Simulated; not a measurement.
# Pb4O4H2Ag2, RPBE with spin-orbit coupling: a self-consistent calculation at fixed positions

Program: an electronic-structure code (development build), plane waves with its own PAW datasets. The cell is a known structure type with other elements put in, then strained and with its atoms displaced. It was generated, and needn't be a real material.

## Input

Lengths are in Å, energies in eV and positions fractional. Keys for the starting density, mixing and convergence are left out.

```yaml
crystal:
  lattice:
    - [0.081832, 3.845233, -0.001746]
    - [6.298944, -1.785704, 0.008797]
    - [3.113842, 0.07129, -8.406346]
  atoms:
    - { symbol: Pb, position: [0.64527, 0.295667, 0.463159] }
    - { symbol: Pb, position: [0.348227, 0.700008, 0.545021] }
    - { symbol: Pb, position: [0.657628, 0.327515, 0.859864] }
    - { symbol: Pb, position: [0.333412, 0.68518, 0.140121] }
    - { symbol: O, position: [0.752253, 0.493473, 0.612269] }
    - { symbol: O, position: [0.242596, 0.501836, 0.386714] }
    - { symbol: O, position: [0.743456, 0.481752, 0.169987] }
    - { symbol: O, position: [0.258876, 0.517146, 0.829788] }
    - { symbol: H, position: [0.687603, 0.378397, 0.115496] }
    - { symbol: H, position: [0.311602, 0.616536, 0.884869] }
    - { symbol: Ag, position: [0.502261, 0.990667, 0.758982] }
    - { symbol: Ag, position: [0.510848, 0.007456, 0.23642] }
kpoints:
  mp_grid: { grid: [5, 3, 2], shift: [0.5, 0.5, 0.5] }
magnetization:
  noncollinear: true
  spin_orbit: true
scf:
  occupations: { method: fermi_dirac }
hamiltonian:
  pseudopotentials: { kind: paw_fr }
  xc: rpbe
basis:
  ecutwfc: 420
```

## Result

- Free energy: -65343.7489 eV per cell, -5445.3124 eV per atom (its zero depends on the PAW datasets)
- Energy extrapolated to zero smearing: -65343.7179 eV per cell
- Valence electrons: 120
- k-points at the start of the run: 15
- Spin: spinor wavefunctions, with every site's spin moment under 0.01 μB

Electrons near each atom are the smooth valence density's integral over a sphere (radii in Å: Pb 1.40, O 0.95, H 0.66, Ag 1.40). The spheres may overlap, only waves up to 11 Å⁻¹ are summed, and the values aren't ionic charges.

| Atom | Electrons |
|---|---|
| Pb 1 | 12.17 |
| Pb 2 | 12.14 |
| Pb 3 | 12.27 |
| Pb 4 | 12.25 |
| O 5 | 5.76 |
| O 6 | 5.74 |
| O 7 | 5.89 |
| O 8 | 5.94 |
| H 9 | 1.14 |
| H 10 | 1.19 |
| Ag 11 | 18.12 |
| Ag 12 | 18.14 |

Long-wave Fourier components of the smooth valence density, as its integral over the cell times exp(-iG·r), in electrons:

| h k l | d, Å | Re | Im |
|---|---|---|---|
| 0 0 1 | 8.410 | -7.69 | 0.62 |
| 0 1 0 | 5.944 | -6.27 | 0.28 |
| 0 1 1 | 5.913 | 11.9 | -0.25 |
| 0 1 -1 | 4.215 | -1.37 | 1.18 |
| 0 0 2 | 4.205 | -20.5 | -1.74 |
| 0 1 2 | 4.182 | -5.52 | -1.99 |
| 1 0 0 | 3.700 | -49.6 | 0.71 |
| 1 -1 0 | 3.614 | -50.1 | 0.62 |
| 1 0 1 | 3.531 | -2.79 | -0.68 |
| 1 -1 -1 | 3.454 | -2.23 | -0.72 |
| 1 0 -1 | 3.259 | 5.12 | 0.72 |
| 1 -1 1 | 3.202 | 5.23 | 0.41 |
| 0 2 1 | 3.168 | -1.88 | 1.09 |
| 0 1 -2 | 2.981 | -42.5 | 0.38 |

This state isn't known to be the ground state.
